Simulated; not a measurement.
# Lu2P2O8, PBE: a self-consistent calculation at fixed positions

Program: an electronic-structure code (development build), plane waves with its own PAW datasets. The cell is strained, with displaced atoms. It was generated, and needn't be a real material.

## Input

Lengths are in Å, energies in eV and positions fractional. Keys for the starting density, mixing and convergence are left out.

```yaml
crystal:
  lattice:
    - [-3.337714, 3.349183, 2.940461]
    - [3.398196, -3.310783, 2.965614]
    - [3.419862, 3.39293, -2.896721]
  atoms:
    - { symbol: Lu, position: [0.866017, 0.130847, 0.740844] }
    - { symbol: Lu, position: [0.112976, 0.854484, 0.238178] }
    - { symbol: P, position: [0.609145, 0.379875, 0.251864] }
    - { symbol: P, position: [0.379667, 0.62868, 0.738487] }
    - { symbol: O, position: [0.630556, 0.212146, 0.411447] }
    - { symbol: O, position: [0.210369, 0.277572, 0.566852] }
    - { symbol: O, position: [0.298036, 0.194434, 0.075377] }
    - { symbol: O, position: [0.227756, 0.651656, 0.933382] }
    - { symbol: O, position: [0.360653, 0.790628, 0.588212] }
    - { symbol: O, position: [0.757484, 0.347328, 0.057458] }
    - { symbol: O, position: [0.708229, 0.776162, 0.906285] }
    - { symbol: O, position: [0.784362, 0.719251, 0.433733] }
kpoints:
  mp_grid: { grid: [4, 4, 4], shift: [0.0, 0.5, 0.5] }
magnetization:
  spin_polarized: false
scf:
  occupations: { method: fermi_dirac }
  lower_state_search: "off"
hamiltonian:
  pseudopotentials: { kind: paw }
  xc: pbe
basis:
  ecutwfc: 420
```

## Result

- Free energy: -35529.5256 eV per cell, -2960.7938 eV per atom (its zero depends on the PAW datasets)
- Energy extrapolated to zero smearing: -35529.5256 eV per cell
- Valence electrons: 108
- k-points at the start of the run: 32
- Spin: not polarised

Electrons near each atom are the smooth valence density's integral over a sphere (radii in Å: Lu 1.40, P 1.39, O 0.95). The spheres may overlap, only waves up to 11 Å⁻¹ are summed, and the values aren't ionic charges.

| Atom | Electrons |
|---|---|
| Lu 1 | 22.98 |
| Lu 2 | 23.01 |
| P 3 | 10.74 |
| P 4 | 10.39 |
| O 5 | 6.03 |
| O 6 | 5.87 |
| O 7 | 6.09 |
| O 8 | 5.92 |
| O 9 | 6.10 |
| O 10 | 5.93 |
| O 11 | 6.00 |
| O 12 | 5.93 |

Long-wave Fourier components of the smooth valence density, as its integral over the cell times exp(-iG·r), in electrons:

| h k l | d, Å | Re | Im |
|---|---|---|---|
| 0 0 1 | 4.851 | 0.39 | 0.86 |
| 1 -1 0 | 4.736 | -2.53 | -1.80 |
| 0 1 0 | 4.508 | 19.6 | 1.45 |
| 1 0 0 | 4.470 | 18.3 | 1.75 |
| 1 0 -1 | 4.419 | 20.1 | -0.34 |
| 0 1 -1 | 4.414 | -20.8 | 0.70 |
| 1 -1 -1 | 3.408 | 47.2 | -3.03 |
| 1 -1 1 | 3.370 | -49.7 | -4.27 |
| 1 1 -1 | 2.952 | -2.78 | 0.02 |
| 0 1 1 | 2.752 | 12.4 | 2.29 |
| 1 0 1 | 2.733 | -13.3 | -2.56 |
| 1 0 -2 | 2.698 | -9.59 | 0.91 |
| 1 -2 0 | 2.696 | -13.8 | 0.04 |
| 0 1 -2 | 2.688 | -11.5 | 1.53 |

This state isn't known to be the ground state.
